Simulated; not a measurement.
# YBi, r2SCAN with spin-orbit coupling: a self-consistent calculation at fixed positions

Program: an electronic-structure code (development build), plane waves with its own PAW datasets. The cell is a known structure type with other elements put in, then strained and with its atoms displaced. It was generated, and needn't be a real material.

## Input

Lengths are in Å, energies in eV and positions fractional. Keys for the starting density, mixing and convergence are left out.

```yaml
crystal:
  lattice:
    - [3.861914, -0.036767, -0.060894]
    - [-0.036767, 3.845274, -0.098939]
    - [-0.060894, -0.098939, 3.770919]
  atoms:
    - { symbol: "Y", position: [0.546392, 0.448462, 0.377362] }
    - { symbol: Bi, position: [0.018137, 0.019336, 0.972141] }
kpoints:
  mp_grid: { grid: [5, 5, 5], shift: [0.5, 0.0, 0.0] }
magnetization:
  noncollinear: true
  spin_orbit: true
scf:
  occupations: { method: fermi_dirac }
hamiltonian:
  pseudopotentials: { kind: paw_fr }
  xc: r2scan
basis:
  ecutwfc: 500
```

## Result

- Free energy: -16233.6034 eV per cell, -8116.8017 eV per atom (its zero depends on the PAW datasets)
- Energy extrapolated to zero smearing: -16233.5877 eV per cell
- Valence electrons: 26
- k-points at the start of the run: 63
- Spin: spinor wavefunctions, with every site's spin moment under 0.01 μB

Electrons near each atom are the smooth valence density's integral over a sphere (radii in Å: Y 1.40, Bi 1.40). The spheres may overlap, only waves up to 11 Å⁻¹ are summed, and the values aren't ionic charges.

| Atom | Electrons |
|---|---|
| Y 1 | 8.88 |
| Bi 2 | 13.15 |

Long-wave Fourier components of the smooth valence density, as the integral over the cell of the density times exp(-iG·r), in electrons:

| h k l | d, Å | Re | Im |
|---|---|---|---|
| 1 0 0 | 3.860 | 3.60 | 0.79 |
| 0 1 0 | 3.841 | 3.66 | -3.38 |
| 0 0 1 | 3.766 | 5.09 | -2.88 |
| 0 1 -1 | 2.762 | 11.2 | -4.16 |
| 1 -1 0 | 2.751 | 11.0 | -2.67 |
| 1 0 -1 | 2.740 | 9.10 | -6.13 |
| 1 1 0 | 2.695 | 11.3 | -1.48 |
| 1 0 1 | 2.652 | 10.8 | 2.48 |
| 0 1 1 | 2.621 | 8.68 | 4.27 |
| 1 1 -1 | 2.256 | 2.26 | 0.26 |
| 1 -1 1 | 2.236 | 1.71 | 0.40 |
| 1 -1 -1 | 2.206 | 4.32 | 2.55 |
| 1 1 1 | 2.132 | 2.46 | -2.63 |
| 2 0 0 | 1.930 | 6.02 | -2.33 |

This state isn't known to be the ground state.
